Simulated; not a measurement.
# Pt6Ag2Cl2Bi4, PBE: a self-consistent calculation at fixed positions

Program: an electronic-structure code (development build), plane waves with its own PAW datasets. The cell is a known structure type with other elements put in, then strained and with its atoms displaced. It was generated, and needn't be a real material.

## Input

Lengths are in Å, energies in eV and positions fractional. Keys for the starting density, mixing and convergence are left out.

```yaml
crystal:
  lattice:
    - [7.753708, 0.01862, 0.054788]
    - [0.009589, 3.876543, -0.034769]
    - [-2.391145, -0.097592, 10.229277]
  atoms:
    - { symbol: Pt, position: [0.028672, 0.224956, 0.138693] }
    - { symbol: Pt, position: [0.937648, 0.757217, 0.856412] }
    - { symbol: Ag, position: [0.08555, 0.273014, 0.38625] }
    - { symbol: Ag, position: [0.953839, 0.742634, 0.596788] }
    - { symbol: Pt, position: [0.68832, 0.25439, 0.59] }
    - { symbol: Pt, position: [0.326546, 0.724381, 0.430517] }
    - { symbol: Pt, position: [0.221179, 0.237592, 0.661901] }
    - { symbol: Pt, position: [0.808532, 0.783192, 0.360298] }
    - { symbol: Cl, position: [0.633724, 0.282245, 0.881946] }
    - { symbol: Cl, position: [0.417476, 0.731479, 0.104377] }
    - { symbol: Bi, position: [0.526667, 0.281316, 0.335277] }
    - { symbol: Bi, position: [0.45043, 0.750381, 0.656169] }
    - { symbol: Bi, position: [0.182232, 0.240957, 0.933691] }
    - { symbol: Bi, position: [0.839294, 0.753244, 0.094871] }
kpoints:
  mp_grid: { grid: [3, 5, 2], shift: [0.0, 0.5, 0.0] }
magnetization:
  spin_polarized: false
scf:
  occupations: { method: fermi_dirac }
  lower_state_search: "off"
hamiltonian:
  pseudopotentials: { kind: paw }
  xc: pbe
basis:
  ecutwfc: 420
```

## Result

- Free energy: -142061.4884 eV per cell, -10147.2492 eV per atom (its zero depends on the PAW datasets)
- Energy extrapolated to zero smearing: -142061.4152 eV per cell
- Valence electrons: 220
- k-points at the start of the run: 16
- Spin: not polarised

Electrons near each atom are the smooth valence density's integral over a sphere (radii in Å: Pt 1.40, Ag 1.40, Cl 1.28, Bi 1.40). The spheres may overlap, only waves up to 11 Å⁻¹ are summed, and the values aren't ionic charges.

| Atom | Electrons |
|---|---|
| Pt 1 | 17.35 |
| Pt 2 | 16.91 |
| Ag 3 | 18.20 |
| Ag 4 | 18.15 |
| Pt 5 | 16.85 |
| Pt 6 | 17.21 |
| Pt 7 | 16.99 |
| Pt 8 | 16.92 |
| Cl 9 | 6.16 |
| Cl 10 | 6.19 |
| Bi 11 | 12.85 |
| Bi 12 | 13.12 |
| Bi 13 | 12.84 |
| Bi 14 | 13.14 |

Long-wave Fourier components of the smooth valence density, as its integral over the cell times exp(-iG·r), in electrons:

| h k l | d, Å | Re | Im |
|---|---|---|---|
| 0 0 1 | 10.245 | -37.6 | 0.00 |
| 1 0 0 | 7.563 | 35.8 | -1.94 |
| 1 0 -1 | 6.849 | 11.5 | 7.33 |
| 1 0 1 | 5.529 | 22.4 | 0.71 |
| 0 0 2 | 5.122 | 12.6 | -2.61 |
| 1 0 -2 | 4.756 | 0.68 | -2.13 |
| 0 1 0 | 3.876 | -1.48 | 0.11 |
| 1 0 2 | 3.864 | 10.1 | -2.07 |
| 2 0 -1 | 3.833 | 6.34 | 7.22 |
| 2 0 0 | 3.781 | 10.3 | 8.79 |
| 0 1 -1 | 3.647 | 9.75 | -5.01 |
| 0 1 1 | 3.604 | -1.38 | -3.36 |
| 1 1 0 | 3.450 | -20.1 | 4.89 |
| 1 -1 0 | 3.448 | 30.5 | 0.21 |

This state isn't known to be the ground state.
